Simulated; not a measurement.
# Mn2Au4, PBE: a self-consistent calculation at fixed positions

Program: an electronic-structure code (development build), plane waves with its own PAW datasets. The cell is a known structure type with other elements put in, at an estimated volume. It was generated, and needn't be a real material.

## Input

Lengths are in Å, energies in eV and positions fractional. Keys for the starting density, mixing and convergence are left out.

```yaml
crystal:
  lattice:
    - [5.368504, 0.0, 0.0]
    - [0.0, 5.368504, 0.0]
    - [0.0, 0.0, 3.501729]
  atoms:
    - { symbol: Mn, position: [0.0, 0.0, 0.0] }
    - { symbol: Mn, position: [0.5, 0.5, 0.5] }
    - { symbol: Au, position: [0.303, 0.303, 0.0] }
    - { symbol: Au, position: [0.197, 0.803, 0.5] }
    - { symbol: Au, position: [0.697, 0.697, 0.0] }
    - { symbol: Au, position: [0.803, 0.197, 0.5] }
kpoints:
  mp_grid: { grid: [4, 4, 5], shift: [0.0, 0.0, 0.5] }
magnetization:
  spin_polarized: false
scf:
  occupations: { method: methfessel_paxton, width: 0.0105 }
  lower_state_search: "off"
hamiltonian:
  pseudopotentials: { kind: paw }
  xc: pbe
basis:
  ecutwfc: 420
```

## Result

- Free energy: -60387.0331 eV per cell, -10064.5055 eV per atom (its zero depends on the PAW datasets)
- Energy extrapolated to zero smearing: -60387.0330 eV per cell
- Valence electrons: 106
- k-points at the start of the run: 18
- Spin: not polarised

Electrons near each atom are the smooth valence density's integral over a sphere (radii in Å: Mn 1.40, Au 1.40). The spheres may overlap, only waves up to 11 Å⁻¹ are summed, and the values aren't ionic charges.

| Atom | Electrons |
|---|---|
| Mn 1 | 15.78 |
| Mn 2 | 15.78 |
| Au 3 | 18.13 |
| Au 4 | 18.13 |
| Au 5 | 18.13 |
| Au 6 | 18.13 |

Long-wave Fourier components of the smooth valence density, as its integral over the cell times exp(-iG·r), in electrons:

| h k l | d, Å | Re | Im |
|---|---|---|---|
| 1 1 0 | 3.796 | 29.4 | 0.00 |
| 1 -1 0 | 3.796 | 29.4 | 0.00 |
| 0 1 1 | 2.933 | 5.52 | 0.00 |
| 0 1 -1 | 2.933 | 5.52 | 0.00 |
| 1 0 1 | 2.933 | 5.52 | 0.00 |
| 1 0 -1 | 2.933 | 5.52 | 0.00 |
| 0 2 0 | 2.684 | -13.4 | 0.00 |
| 2 0 0 | 2.684 | -13.4 | 0.00 |
| 1 1 1 | 2.574 | -35.8 | 0.00 |
| 1 1 -1 | 2.574 | -35.8 | 0.00 |
| 1 -1 1 | 2.574 | 35.8 | 0.00 |
| 1 -1 -1 | 2.574 | 35.8 | 0.00 |
| 1 2 0 | 2.401 | 21.5 | 0.00 |
| 1 -2 0 | 2.401 | -21.5 | 0.00 |

This state isn't known to be the ground state.
